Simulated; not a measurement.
# Eu2Zn2, r2SCAN: a self-consistent calculation at fixed positions

Program: an electronic-structure code (development build), plane waves with its own PAW datasets. The cell matches entry 1524569 of the Crystallography Open Database, at 1.012 times its volume per atom.

## Input

Lengths are in Å, energies in eV and positions fractional. Keys for the starting density, mixing and convergence are left out.

```yaml
crystal:
  lattice:
    - [3.82353613, 0.0, 3.82353613]
    - [0.0, 3.82353613, 0.0]
    - [3.82353613, 0.0, -3.82353613]
  atoms:
    - { symbol: Eu, position: [0.0, 0.0, 0.0] }
    - { symbol: Eu, position: [0.5, 0.0, 0.5] }
    - { symbol: Zn, position: [0.0, 0.5, 0.5] }
    - { symbol: Zn, position: [0.5, 0.5, 0.0] }
kpoints:
  mp_grid: { grid: [4, 5, 4], shift: [0.5, 0.5, 0.5] }
magnetization:
  spin_polarized: true
scf:
  occupations: { method: fermi_dirac }
hamiltonian:
  pseudopotentials: { kind: paw }
  xc: r2scan
basis:
  ecutwfc: 500
```

## Result

- Free energy: -24212.9166 eV per cell, -6053.2292 eV per atom (its zero depends on the PAW datasets)
- Energy extrapolated to zero smearing: -24212.8491 eV per cell
- Valence electrons: 58
- k-points at the start of the run: 40 (the crystal's symmetry wasn't imposed)
- Spin: collinear
- Total spin moment of the cell: about 0.0 μB

Electrons near each atom are the smooth valence density's integral over a sphere (radii in Å: Eu 1.40, Zn 1.40). The spheres may overlap, only waves up to 11 Å⁻¹ are summed, and the values aren't ionic charges. The spin moments are the program's own, from other spheres that don't overlap.

| Atom | Electrons | Spin moment, μB |
|---|---|---|
| Eu 1 | 14.80 | -6.92 |
| Eu 2 | 14.80 | 6.92 |
| Zn 3 | 11.07 | 0.00 |
| Zn 4 | 11.07 | 0.00 |

Long-wave Fourier components of the smooth valence density, as its integral over the cell times exp(-iG·r), in electrons:

| h k l | d, Å | Re | Im |
|---|---|---|---|
| 0 1 0 | 3.824 | 4.13 | 0.00 |
| 1 0 1 | 3.824 | 4.15 | 0.00 |
| 1 0 -1 | 3.824 | 4.15 | 0.00 |
| 0 0 2 | 2.704 | 33.5 | 0.00 |
| 1 1 1 | 2.704 | 33.5 | 0.00 |
| 1 1 -1 | 2.704 | 33.5 | 0.00 |
| 1 -1 1 | 2.704 | 33.5 | 0.00 |
| 1 -1 -1 | 2.704 | 33.5 | 0.00 |
| 2 0 0 | 2.704 | 33.5 | 0.00 |
| 0 1 2 | 2.208 | 0.45 | 0.00 |
| 0 1 -2 | 2.208 | 0.45 | 0.00 |
| 2 1 0 | 2.208 | 0.45 | 0.00 |
| 2 -1 0 | 2.208 | 0.45 | 0.00 |
| 0 2 0 | 1.912 | 23.5 | 0.00 |

This state isn't known to be the ground state.
